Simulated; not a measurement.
# Sb2, r2SCAN: a self-consistent calculation at fixed positions

Program: an electronic-structure code (development build), plane waves with its own PAW datasets. The system is an isolated atom, molecule or cluster in a periodic box.

## Input

Lengths are in Å, energies in eV and positions fractional. Keys for the starting density, mixing and convergence are left out.

```yaml
crystal:
  lattice:
    - [13.790555, 0.0, 0.0]
    - [0.0, 10.533309, 0.0]
    - [0.0, 0.0, 9.256059]
  atoms:
    - { symbol: Sb, position: [0.315332, 0.147189, 0.8301] }
    - { symbol: Sb, position: [0.474295, 0.170164, 0.933217] }
kpoints:
  mp_grid: { grid: [1, 1, 1], shift: [0.0, 0.0, 0.0] }
magnetization:
  spin_polarized: false
scf:
  occupations: { method: fermi_dirac }
  lower_state_search: "off"
hamiltonian:
  pseudopotentials: { kind: paw }
  xc: r2scan
basis:
  ecutwfc: 500
```

## Result

- Free energy: -12995.8770 eV per cell, -6497.9385 eV per atom (its zero depends on the PAW datasets)
- Energy extrapolated to zero smearing: -12995.8770 eV per cell
- Valence electrons: 30
- k-points at the start of the run: 1
- Spin: not polarised

Electrons near each atom are the smooth valence density's integral over a sphere (radii in Å: Sb 1.40). The spheres may overlap, only waves up to 11 Å⁻¹ are summed, and the values aren't ionic charges.

| Atom | Electrons |
|---|---|
| Sb 1 | 13.11 |
| Sb 2 | 13.11 |

Long-wave Fourier components of the smooth valence density, as its integral over the cell times exp(-iG·r), in electrons:

| h k l | d, Å | Re | Im |
|---|---|---|---|
| 1 0 0 | 13.791 | -20.2 | -15.7 |
| 0 1 0 | 10.533 | 15.4 | -23.8 |
| 0 0 1 | 9.256 | 19.5 | 18.0 |
| 1 1 0 | 8.371 | -21.9 | 7.65 |
| 1 -1 0 | 8.371 | 2.18 | -25.0 |
| 1 0 1 | 7.685 | -3.07 | -18.3 |
| 1 0 -1 | 7.685 | -26.7 | 2.21 |
| 0 1 1 | 6.953 | 23.8 | -6.15 |
| 0 1 -1 | 6.953 | -4.35 | -25.4 |
| 2 0 0 | 6.895 | 3.56 | 14.0 |
| 1 1 1 | 6.208 | -14.9 | -6.42 |
| 1 1 -1 | 6.208 | -11.8 | 22.1 |
| 1 -1 1 | 6.208 | 14.0 | -12.8 |
| 1 -1 -1 | 6.208 | -15.7 | -20.4 |

This state isn't known to be the ground state.
